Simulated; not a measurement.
# TmPdCe2Te6, r2SCAN: a self-consistent calculation at fixed positions

Program: an electronic-structure code (development build), plane waves with its own PAW datasets. The cell is a crystal's, with a point defect. It was generated, and needn't be a real material.

## Input

Lengths are in Å, energies in eV and positions fractional. Keys for the starting density, mixing and convergence are left out.

```yaml
crystal:
  lattice:
    - [4.169584, 0.01101, -0.001308]
    - [2.066915, -6.743839, 0.010796]
    - [0.003212, 0.017327, -10.272801]
  atoms:
    - { symbol: Tm, position: [0.992869, 0.002089, 0.021066] }
    - { symbol: Pd, position: [0.035146, 0.00389, 0.498934] }
    - { symbol: Ce, position: [0.764936, 0.504248, 0.747928] }
    - { symbol: Ce, position: [0.270196, 0.501981, 0.2545] }
    - { symbol: Te, position: [0.098008, 0.816547, 0.746499] }
    - { symbol: Te, position: [0.890905, 0.167085, 0.254264] }
    - { symbol: Te, position: [0.33959, 0.303933, 0.9279] }
    - { symbol: Te, position: [0.633374, 0.703984, 0.441143] }
    - { symbol: Te, position: [0.65, 0.706552, 0.048112] }
    - { symbol: Te, position: [0.32496, 0.299819, 0.569009] }
kpoints:
  mp_grid: { grid: [5, 3, 2], shift: [0.5, 0.5, 0.5] }
magnetization:
  spin_polarized: false
scf:
  occupations: { method: methfessel_paxton, width: 0.072 }
  lower_state_search: standard
hamiltonian:
  pseudopotentials: { kind: paw }
  xc: r2scan
basis:
  ecutwfc: 500
```

## Result

- Free energy: -75066.7224 eV per cell, -7506.6722 eV per atom (its zero depends on the PAW datasets)
- Energy extrapolated to zero smearing: -75066.7196 eV per cell
- Valence electrons: 161
- k-points at the start of the run: 15
- Spin: not polarised

Electrons near each atom are the smooth valence density's integral over a sphere (radii in Å: Tm 1.40, Pd 1.40, Ce 1.40, Te 1.40). The spheres may overlap, only waves up to 11 Å⁻¹ are summed, and the values aren't ionic charges.

| Atom | Electrons |
|---|---|
| Tm 1 | 21.01 |
| Pd 2 | 17.12 |
| Ce 3 | 9.36 |
| Ce 4 | 9.26 |
| Te 5 | 14.25 |
| Te 6 | 14.34 |
| Te 7 | 14.26 |
| Te 8 | 14.13 |
| Te 9 | 14.27 |
| Te 10 | 14.14 |

Long-wave Fourier components of the smooth valence density, as its integral over the cell times exp(-iG·r), in electrons:

| h k l | d, Å | Re | Im |
|---|---|---|---|
| 0 0 1 | 10.273 | 3.57 | 0.03 |
| 0 1 0 | 6.749 | 14.0 | 0.74 |
| 0 1 -1 | 5.649 | 8.87 | 5.99 |
| 0 1 1 | 5.632 | -0.62 | -4.55 |
| 0 0 2 | 5.136 | 28.6 | -2.86 |
| 0 1 -2 | 4.094 | 24.8 | 7.66 |
| 0 1 2 | 4.081 | 24.8 | -3.32 |
| 1 0 0 | 3.990 | 23.8 | -3.67 |
| 1 1 0 | 3.978 | 23.7 | -2.77 |
| 1 0 1 | 3.721 | 19.1 | 4.58 |
| 1 0 -1 | 3.717 | -11.6 | 5.82 |
| 1 1 -1 | 3.710 | 14.2 | 12.0 |
| 1 1 1 | 3.709 | -7.05 | -2.12 |
| 0 0 3 | 3.424 | 6.23 | -4.20 |

This state isn't known to be the ground state.
